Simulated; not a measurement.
# AsSiF4, a composed functional: a self-consistent calculation at fixed positions

Program: an electronic-structure code (development build), plane waves with its own PAW datasets. The cell is a known structure type with other elements put in, then strained and with its atoms displaced. It was generated, and needn't be a real material.

## Input

Lengths are in Å, energies in eV and positions fractional. Keys for the starting density, mixing and convergence are left out.

```yaml
crystal:
  lattice:
    - [0.120873, 5.074324, 0.062612]
    - [4.930983, 0.120873, -0.012685]
    - [2.535597, 2.549874, -3.729884]
  atoms:
    - { symbol: As, position: [0.0028, 0.991194, 0.998919] }
    - { symbol: Si, position: [0.749025, 0.260264, 0.490803] }
    - { symbol: F, position: [0.398447, 0.299468, 0.720425] }
    - { symbol: F, position: [0.683038, 0.091583, 0.298405] }
    - { symbol: F, position: [0.866337, 0.959043, 0.73024] }
    - { symbol: F, position: [0.033572, 0.599939, 0.258634] }
kpoints:
  mp_grid: { grid: [4, 5, 5], shift: [0.0, 0.0, 0.5] }
magnetization:
  spin_polarized: false
scf:
  occupations: { method: fermi_dirac }
  lower_state_search: "off"
hamiltonian:
  pseudopotentials: { kind: paw }
  xc: { exchange: r2scan, correlation: pbesol }
basis:
  ecutwfc: 500
```

## Result

- Free energy: -8747.3974 eV per cell, -1457.8996 eV per atom (its zero depends on the PAW datasets)
- Energy extrapolated to zero smearing: -8747.3413 eV per cell
- Valence electrons: 47
- k-points at the start of the run: 51
- Spin: not polarised

Electrons near each atom are the smooth valence density's integral over a sphere (radii in Å: As 1.40, Si 1.40, F 0.96). The spheres may overlap, only waves up to 11 Å⁻¹ are summed, and the values aren't ionic charges.

| Atom | Electrons |
|---|---|
| As 1 | 15.07 |
| Si 2 | 6.20 |
| F 3 | 6.88 |
| F 4 | 6.86 |
| F 5 | 6.87 |
| F 6 | 6.92 |

Long-wave Fourier components of the smooth valence density, as its integral over the cell times exp(-iG·r), in electrons:

| h k l | d, Å | Re | Im |
|---|---|---|---|
| 1 0 0 | 4.251 | 14.5 | 6.84 |
| 1 0 1 | 4.153 | 15.8 | -7.63 |
| 0 1 1 | 4.130 | 14.6 | 8.17 |
| 0 1 0 | 4.108 | 15.7 | -5.10 |
| 0 0 1 | 3.754 | 5.83 | 0.06 |
| 1 1 1 | 3.622 | 8.75 | 0.67 |
| 1 -1 0 | 3.450 | 8.99 | -0.27 |
| 1 1 0 | 2.624 | 7.81 | 18.0 |
| 1 1 2 | 2.589 | 11.0 | -15.7 |
| 1 -1 -1 | 2.568 | 9.03 | -17.7 |
| 2 0 1 | 2.534 | -5.13 | -0.95 |
| 1 -1 1 | 2.514 | 10.2 | 15.3 |
| 0 2 1 | 2.463 | -5.31 | -1.39 |
| 1 0 -1 | 2.267 | 6.36 | 1.62 |

This state isn't known to be the ground state.
